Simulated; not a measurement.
# Na4Au4O8, PBE: a self-consistent calculation at fixed positions

Program: an electronic-structure code (development build), plane waves with its own PAW datasets. The cell is strained, with displaced atoms. It was generated, and needn't be a real material.

## Input

Lengths are in Å, energies in eV and positions fractional. Keys for the starting density, mixing and convergence are left out.

```yaml
crystal:
  lattice:
    - [7.888466, -0.093081, -0.020064]
    - [2.040052, -5.641318, -0.119466]
    - [0.01464, -0.11442, -5.780983]
  atoms:
    - { symbol: Na, position: [0.166389, 0.359614, 0.758545] }
    - { symbol: Na, position: [0.67969, 0.363932, 0.733849] }
    - { symbol: Na, position: [0.340574, 0.638173, 0.25595] }
    - { symbol: Na, position: [0.835179, 0.639902, 0.243964] }
    - { symbol: Au, position: [0.458228, 0.066633, 0.764284] }
    - { symbol: Au, position: [0.02687, 0.03888, 0.756669] }
    - { symbol: Au, position: [0.029694, 0.968059, 0.247934] }
    - { symbol: Au, position: [0.48794, 0.965544, 0.259149] }
    - { symbol: O, position: [0.036114, 0.808477, 0.966395] }
    - { symbol: O, position: [0.554625, 0.800385, 0.995309] }
    - { symbol: O, position: [0.43846, 0.211533, 0.490714] }
    - { symbol: O, position: [0.933229, 0.238106, 0.51093] }
    - { symbol: O, position: [0.480303, 0.207636, 0.001755] }
    - { symbol: O, position: [0.933636, 0.271318, 0.001561] }
    - { symbol: O, position: [0.068163, 0.763499, 0.521677] }
    - { symbol: O, position: [0.569725, 0.738312, 0.466289] }
kpoints:
  mp_grid: { grid: [3, 3, 3], shift: [0.0, 0.5, 0.0] }
magnetization:
  spin_polarized: false
scf:
  occupations: { method: fermi_dirac }
  lower_state_search: "off"
hamiltonian:
  pseudopotentials: { kind: paw }
  xc: pbe
basis:
  ecutwfc: 420
```

## Result

- Free energy: -63063.9886 eV per cell, -3941.4993 eV per atom (its zero depends on the PAW datasets)
- Energy extrapolated to zero smearing: -63063.9737 eV per cell
- Valence electrons: 160
- k-points at the start of the run: 14
- Spin: not polarised

Electrons near each atom are the smooth valence density's integral over a sphere (radii in Å: Na 1.40, Au 1.40, O 0.95). The spheres may overlap, only waves up to 11 Å⁻¹ are summed, and the values aren't ionic charges.

| Atom | Electrons |
|---|---|
| Na 1 | 8.57 |
| Na 2 | 8.32 |
| Na 3 | 8.40 |
| Na 4 | 8.30 |
| Au 5 | 19.26 |
| Au 6 | 18.98 |
| Au 7 | 18.28 |
| Au 8 | 19.15 |
| O 9 | 5.83 |
| O 10 | 5.78 |
| O 11 | 5.87 |
| O 12 | 5.73 |
| O 13 | 5.94 |
| O 14 | 5.60 |
| O 15 | 5.63 |
| O 16 | 5.82 |

Long-wave Fourier components of the smooth valence density, as its integral over the cell times exp(-iG·r), in electrons:

| h k l | d, Å | Re | Im |
|---|---|---|---|
| 1 0 0 | 7.386 | 0.18 | -8.88 |
| 0 0 1 | 5.777 | 1.01 | 0.73 |
| 0 1 0 | 5.614 | 47.8 | -3.95 |
| 1 1 0 | 5.495 | -1.36 | -10.4 |
| 1 0 -1 | 4.571 | -2.20 | -3.64 |
| 1 0 1 | 4.531 | 3.97 | 5.56 |
| 0 1 1 | 4.109 | 40.8 | -1.69 |
| 1 1 1 | 4.048 | -3.97 | 0.57 |
| 0 1 -1 | 3.948 | -32.6 | -0.43 |
| 1 1 -1 | 3.918 | -0.79 | 1.27 |
| 1 -1 0 | 3.863 | -0.54 | -11.9 |
| 2 1 0 | 3.748 | 70.5 | -4.18 |
| 2 0 0 | 3.693 | 65.1 | -0.42 |
| 1 -1 -1 | 3.260 | -6.56 | -2.56 |

This state isn't known to be the ground state.
